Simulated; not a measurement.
# PbTiO3, a composed functional: a self-consistent calculation at fixed positions

Program: an electronic-structure code (development build), plane waves with its own PAW datasets. The cell matches entry 2107525 of the Crystallography Open Database, at 0.996 times its volume per atom.

## Input

Lengths are in Å, energies in eV and positions fractional. Keys for the starting density, mixing and convergence are left out.

```yaml
crystal:
  lattice:
    - [3.92809731, 0.0, 0.0]
    - [0.0, 3.92809731, 0.0]
    - [0.0, 0.0, 4.06229906]
  atoms:
    - { symbol: Pb, position: [0.0, 0.0, 0.0] }
    - { symbol: Ti, position: [0.5, 0.5, 0.5284], spin: 1.0 }
    - { symbol: O, position: [0.5, 0.5, 0.084] }
    - { symbol: O, position: [0.5, 0.0, 0.582] }
    - { symbol: O, position: [0.0, 0.5, 0.582] }
kpoints:
  mp_grid: { grid: [3, 3, 3], shift: [0, 0, 0] }
magnetization:
  spin_polarized: true
scf:
  occupations: { method: fermi_dirac }
hamiltonian:
  pseudopotentials: { kind: paw }
  xc:
    exchange: pbe
    correlation: pbe
    exx: { coeff: 0.434, omega: 0.316 }
basis:
  ecutwfc: 420
```

## Result

The hybrid ran on the mesh above. Its free energy and density were then corrected to a 5×5×5 mesh, by adding the change that a PBE run showed between the two meshes.

- Free energy: -16116.7967 eV per cell, -3223.3593 eV per atom (its zero depends on the PAW datasets)
- Valence electrons: 44
- k-points at the start of the run: 6
- Spin: collinear, with every site's spin moment under 0.01 μB

Electrons near each atom are the smooth valence density's integral over a sphere (radii in Å: Pb 1.40, Ti 1.40, O 0.95). The spheres may overlap, only waves up to 11 Å⁻¹ are summed, and the values aren't ionic charges.

| Atom | Electrons |
|---|---|
| Pb 1 | 11.75 |
| Ti 2 | 11.83 |
| O 3 | 5.76 |
| O 4 | 5.77 |
| O 5 | 5.77 |

Long-wave Fourier components of the smooth valence density, as its integral over the cell times exp(-iG·r), in electrons:

| h k l | d, Å | Re | Im |
|---|---|---|---|
| 0 0 1 | 4.062 | -3.54 | 3.98 |
| 0 1 0 | 3.928 | -4.28 | 0.00 |
| 1 0 0 | 3.928 | -4.28 | 0.00 |
| 0 1 1 | 2.824 | 9.84 | 1.01 |
| 0 1 -1 | 2.824 | 9.84 | -1.01 |
| 1 0 1 | 2.824 | 9.84 | 1.01 |
| 1 0 -1 | 2.824 | 9.84 | -1.01 |
| 1 1 0 | 2.778 | 9.14 | 0.00 |
| 1 -1 0 | 2.778 | 9.14 | 0.00 |
| 1 1 1 | 2.293 | 9.41 | -4.48 |
| 1 1 -1 | 2.293 | 9.41 | 4.48 |
| 1 -1 1 | 2.293 | 9.41 | -4.48 |
| 1 -1 -1 | 2.293 | 9.41 | 4.48 |
| 0 0 2 | 2.031 | 13.6 | -9.79 |

This state isn't known to be the ground state.
